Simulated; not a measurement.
# Ir4Tm2, PBE: a self-consistent calculation at fixed positions

Program: an electronic-structure code (development build), plane waves with its own PAW datasets. The cell is a known structure type with other elements put in, then strained and with its atoms displaced. It was generated, and needn't be a real material.

## Input

Lengths are in Å, energies in eV and positions fractional. Keys for the starting density, mixing and convergence are left out.

```yaml
crystal:
  lattice:
    - [0.137446, 3.757565, 3.740061]
    - [3.903268, 0.032905, 3.844603]
    - [3.859388, 3.818226, 0.076785]
  atoms:
    - { symbol: Ir, position: [0.646067, 0.64529, 0.619491] }
    - { symbol: Ir, position: [0.071605, 0.634922, 0.651805] }
    - { symbol: Ir, position: [0.58947, 0.637782, 0.115372] }
    - { symbol: Ir, position: [0.592193, 0.14776, 0.618517] }
    - { symbol: Tm, position: [0.038907, 0.953119, 0.030563] }
    - { symbol: Tm, position: [0.16599, 0.284509, 0.225282] }
kpoints:
  mp_grid: { grid: [4, 4, 4], shift: [0.0, 0.5, 0.0] }
magnetization:
  spin_polarized: false
scf:
  occupations: { method: fermi_dirac }
  lower_state_search: "off"
hamiltonian:
  pseudopotentials: { kind: paw }
  xc: pbe
basis:
  ecutwfc: 420
```

## Result

- Free energy: -73566.0042 eV per cell, -12261.0007 eV per atom (its zero depends on the PAW datasets)
- Energy extrapolated to zero smearing: -73565.5867 eV per cell
- Valence electrons: 114
- k-points at the start of the run: 32
- Spin: not polarised

Electrons near each atom are the smooth valence density's integral over a sphere (radii in Å: Ir 1.40, Tm 1.40). The spheres may overlap, only waves up to 11 Å⁻¹ are summed, and the values aren't ionic charges.

| Atom | Electrons |
|---|---|
| Ir 1 | 16.23 |
| Ir 2 | 16.35 |
| Ir 3 | 16.26 |
| Ir 4 | 16.10 |
| Tm 5 | 21.12 |
| Tm 6 | 21.07 |

Long-wave Fourier components of the smooth valence density, as its integral over the cell times exp(-iG·r), in electrons:

| h k l | d, Å | Re | Im |
|---|---|---|---|
| 1 1 1 | 4.457 | -2.49 | -10.3 |
| 0 1 0 | 4.407 | -3.34 | 6.78 |
| 0 0 1 | 4.339 | 4.42 | -2.41 |
| 1 0 0 | 4.247 | 9.47 | -2.02 |
| 0 1 1 | 3.808 | -2.47 | 3.25 |
| 1 0 1 | 3.771 | -1.28 | -18.9 |
| 1 1 0 | 3.751 | -4.52 | -4.47 |
| 1 2 1 | 2.739 | 29.5 | 11.0 |
| 1 1 2 | 2.713 | 26.2 | 3.86 |
| 0 1 -1 | 2.670 | 26.5 | 3.92 |
| 2 1 1 | 2.648 | 21.4 | 12.3 |
| 1 -1 0 | 2.647 | 23.8 | -1.46 |
| 1 0 -1 | 2.610 | 28.6 | -1.08 |
| 1 2 2 | 2.337 | 28.6 | -22.9 |

This state isn't known to be the ground state.
